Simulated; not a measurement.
# Sr4CdS4, a composed functional: a self-consistent calculation at fixed positions

Program: an electronic-structure code (development build), plane waves with its own PAW datasets. The cell is a crystal's, with a point defect. It was generated, and needn't be a real material.

## Input

Lengths are in Å, energies in eV and positions fractional. Keys for the starting density, mixing and convergence are left out.

```yaml
crystal:
  lattice:
    - [4.483172, 0.011322, -5.1e-05]
    - [2.220062, -8.51805, -0.024957]
    - [8.8e-05, -0.022384, -7.638473]
  atoms:
    - { symbol: Sr, position: [0.40023, 0.384419, 0.40618] }
    - { symbol: Sr, position: [0.641294, 0.589054, 0.876293] }
    - { symbol: Sr, position: [0.526307, 0.064417, 0.743105] }
    - { symbol: Sr, position: [0.57477, 0.915983, 0.265978] }
    - { symbol: Cd, position: [0.125663, 0.817493, 0.585345] }
    - { symbol: S, position: [0.042177, 0.879198, 0.949531] }
    - { symbol: S, position: [0.882605, 0.145541, 0.415597] }
    - { symbol: S, position: [0.273771, 0.380439, 0.007918] }
    - { symbol: S, position: [0.687466, 0.607687, 0.488236] }
kpoints:
  mp_grid: { grid: [4, 2, 3], shift: [0.5, 0.5, 0.5] }
magnetization:
  spin_polarized: false
scf:
  occupations: { method: fermi_dirac }
hamiltonian:
  pseudopotentials: { kind: paw }
  xc:
    exchange: { pbe: { weight: 1.0, kappa: 0.481, mu: 0.169 } }
    correlation: { pbe: 1.0 }
total_charge: 2
basis:
  ecutwfc: 420
```

## Result

- Free energy: -25821.6556 eV per cell, -2869.0728 eV per atom (its zero depends on the PAW datasets)
- Energy extrapolated to zero smearing: -25821.5971 eV per cell
- Valence electrons: 82
- k-points at the start of the run: 12
- Spin: not polarised

Electrons near each atom are the smooth valence density's integral over a sphere (radii in Å: Sr 1.40, Cd 1.40, S 1.32). The spheres may overlap, only waves up to 11 Å⁻¹ are summed, and the values aren't ionic charges.

| Atom | Electrons |
|---|---|
| Sr 1 | 8.04 |
| Sr 2 | 7.94 |
| Sr 3 | 7.93 |
| Sr 4 | 7.91 |
| Cd 5 | 18.54 |
| S 6 | 5.11 |
| S 7 | 5.17 |
| S 8 | 5.06 |
| S 9 | 5.16 |

Long-wave Fourier components of the smooth valence density, as its integral over the cell times exp(-iG·r), in electrons:

| h k l | d, Å | Re | Im |
|---|---|---|---|
| 0 1 0 | 8.524 | 8.29 | 15.9 |
| 0 0 1 | 7.638 | -17.4 | 9.01 |
| 0 1 1 | 5.705 | -16.2 | -4.06 |
| 0 1 -1 | 5.672 | 3.96 | -9.79 |
| 1 0 0 | 4.341 | -5.03 | -4.83 |
| 1 1 0 | 4.330 | 9.87 | 9.44 |
| 0 2 0 | 4.262 | 0.80 | 13.8 |
| 0 0 2 | 3.819 | 10.4 | 4.18 |
| 1 0 -1 | 3.776 | -8.90 | 0.06 |
| 1 0 1 | 3.772 | -1.48 | 9.80 |
| 1 1 1 | 3.770 | -13.1 | 2.57 |
| 1 1 -1 | 3.765 | -13.2 | -12.1 |
| 0 2 1 | 3.731 | 16.9 | -7.09 |
| 0 2 -1 | 3.712 | 2.73 | -2.88 |

This state isn't known to be the ground state.
